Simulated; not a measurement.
# Ni8Ga2Y2, a composed functional: a self-consistent calculation at fixed positions

Program: an electronic-structure code (development build), plane waves with its own PAW datasets. The cell is a known structure type with other elements put in, at an estimated volume. It was generated, and needn't be a real material.

## Input

Lengths are in Å, energies in eV and positions fractional. Keys for the starting density, mixing and convergence are left out.

```yaml
crystal:
  lattice:
    - [2.325439, 4.027776, 0.0]
    - [-2.325439, 4.027776, 0.0]
    - [0.0, 0.0, 7.178424]
  atoms:
    - { symbol: Ni, position: [0.3333, 0.3334, 0.0] }
    - { symbol: Ni, position: [0.6666, 0.6667, 0.0] }
    - { symbol: Ga, position: [0.3333, 0.3334, 0.5] }
    - { symbol: Ga, position: [0.6666, 0.6667, 0.5] }
    - { symbol: "Y", position: [0.0, 0.0, 0.0] }
    - { symbol: Ni, position: [0.5, 0.5, 0.29] }
    - { symbol: Ni, position: [0.5, 0.0, 0.29] }
    - { symbol: Ni, position: [0.0, 0.5, 0.29] }
    - { symbol: Ni, position: [0.0, 0.5, 0.71] }
    - { symbol: Ni, position: [0.5, 0.0, 0.71] }
    - { symbol: Ni, position: [0.5, 0.5, 0.71] }
    - { symbol: "Y", position: [0.0, 0.0, 0.5] }
kpoints:
  mp_grid: { grid: [5, 5, 3], shift: [0.0, 0.0, 0.0] }
magnetization:
  spin_polarized: false
scf:
  occupations: { method: fermi_dirac, width: 0.0302 }
  lower_state_search: "off"
hamiltonian:
  pseudopotentials: { kind: paw }
  xc: { exchange: r2scan, correlation: pbe }
basis:
  ecutwfc: 500
```

## Result

- Free energy: -62049.7622 eV per cell, -5170.8135 eV per atom (its zero depends on the PAW datasets)
- Energy extrapolated to zero smearing: -62049.7547 eV per cell
- Valence electrons: 192
- k-points at the start of the run: 18
- Spin: not polarised

Electrons near each atom are the smooth valence density's integral over a sphere (radii in Å: Ni 1.38, Ga 1.40, Y 1.40). The spheres may overlap, only waves up to 11 Å⁻¹ are summed, and the values aren't ionic charges.

| Atom | Electrons |
|---|---|
| Ni 1 | 17.97 |
| Ni 2 | 17.97 |
| Ga 3 | 15.08 |
| Ga 4 | 15.08 |
| Y 5 | 9.07 |
| Ni 6 | 18.91 |
| Ni 7 | 18.91 |
| Ni 8 | 18.91 |
| Ni 9 | 18.91 |
| Ni 10 | 18.91 |
| Ni 11 | 18.91 |
| Y 12 | 9.48 |

Long-wave Fourier components of the smooth valence density, as its integral over the cell times exp(-iG·r), in electrons:

| h k l | d, Å | Re | Im |
|---|---|---|---|
| 0 0 1 | 7.178 | -15.5 | 0.00 |
| 0 1 0 | 4.028 | -42.4 | 0.01 |
| 1 0 0 | 4.028 | -42.4 | -0.01 |
| 1 1 0 | 4.028 | -42.4 | 0.00 |
| 0 0 2 | 3.589 | -15.2 | 0.00 |
| 0 1 1 | 3.513 | 2.50 | 0.00 |
| 0 1 -1 | 3.513 | 2.50 | 0.00 |
| 1 0 1 | 3.513 | 2.50 | 0.00 |
| 1 0 -1 | 3.513 | 2.50 | 0.00 |
| 1 1 1 | 3.513 | 2.50 | 0.00 |
| 1 1 -1 | 3.513 | 2.50 | 0.00 |
| 0 1 2 | 2.680 | 10.3 | 0.01 |
| 0 1 -2 | 2.680 | 10.3 | 0.01 |
| 1 0 2 | 2.680 | 10.3 | -0.01 |

This state isn't known to be the ground state.
